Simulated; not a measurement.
# O2Na5SNi, r2SCAN: a self-consistent calculation at fixed positions

Program: an electronic-structure code (development build), plane waves with its own PAW datasets. The cell is a slab in vacuum. It was generated, and needn't be a real material.

## Input

Lengths are in Å, energies in eV and positions fractional. Keys for the starting density, mixing and convergence are left out.

```yaml
crystal:
  lattice:
    - [4.627459, 0.0, 0.0]
    - [-0.128235, -8.150817, 0.0]
    - [0.0, 0.0, 19.65440558]
  atoms:
    - { symbol: O, position: [0.977591, 0.245041, 0.56054435] }
    - { symbol: O, position: [0.984904, 0.816152, 0.55251976] }
    - { symbol: Na, position: [0.00169, 0.269188, 0.43871073] }
    - { symbol: Na, position: [0.450342, 0.291766, 0.55834408] }
    - { symbol: Na, position: [0.981589, 0.751296, 0.43479725] }
    - { symbol: Na, position: [0.493843, 0.759711, 0.55300273] }
    - { symbol: S, position: [0.474601, 0.515655, 0.43247301] }
    - { symbol: Na, position: [0.969352, 0.537222, 0.56163016] }
    - { symbol: Ni, position: [0.982083, 0.034352, 0.56752699] }
kpoints:
  mp_grid: { grid: [4, 3, 1], shift: [0.0, 0.5, 0.0] }
magnetization:
  spin_polarized: true
scf:
  occupations: { method: fermi_dirac }
hamiltonian:
  pseudopotentials: { kind: paw }
  xc: r2scan
efield:
  axis: 3
  dipole_correction: true
  amplitude: 0.085
basis:
  ecutwfc: 500
```

## Result

- Free energy: -15334.3557 eV per cell, -1703.8173 eV per atom (its zero depends on the PAW datasets)
- Energy extrapolated to zero smearing: -15334.3256 eV per cell
- Valence electrons: 81
- k-points at the start of the run: 7
- Spin: collinear
- Total spin moment of the cell: about 1.1 μB

Electrons near each atom are the smooth valence density's integral over a sphere (radii in Å: O 0.95, Na 1.40, S 1.32, Ni 1.38). The spheres may overlap, only waves up to 11 Å⁻¹ are summed, and the values aren't ionic charges. The spin moments are the program's own, from other spheres that don't overlap.

| Atom | Electrons | Spin moment, μB |
|---|---|---|
| O 1 | 5.69 | 0.10 |
| O 2 | 5.65 | 0.08 |
| Na 3 | 8.20 | 0.00 |
| Na 4 | 8.33 | 0.00 |
| Na 5 | 8.21 | 0.00 |
| Na 6 | 8.31 | 0.00 |
| S 7 | 5.17 | 0.00 |
| Na 8 | 8.29 | 0.00 |
| Ni 9 | 18.22 | 0.92 |

Long-wave Fourier components of the smooth valence density, as its integral over the cell times exp(-iG·r), in electrons:

| h k l | d, Å | Re | Im |
|---|---|---|---|
| 0 0 1 | 19.654 | -74.3 | 11.6 |
| 0 0 2 | 9.827 | 55.8 | -21.4 |
| 0 1 0 | 8.151 | 2.96 | -1.37 |
| 0 1 1 | 7.529 | -0.79 | 8.11 |
| 0 1 -1 | 7.529 | -4.54 | -5.91 |
| 0 0 3 | 6.551 | -29.8 | 27.8 |
| 0 1 2 | 6.274 | -1.33 | -12.5 |
| 0 1 -2 | 6.274 | 4.94 | 11.8 |
| 0 1 3 | 5.106 | 2.92 | 13.7 |
| 0 1 -3 | 5.106 | -3.84 | -15.0 |
| 0 0 4 | 4.914 | 1.98 | -29.9 |
| 1 0 0 | 4.627 | 30.0 | 1.97 |
| 1 0 1 | 4.504 | -28.1 | 2.34 |
| 1 0 -1 | 4.504 | -26.5 | -5.91 |

This state isn't known to be the ground state.
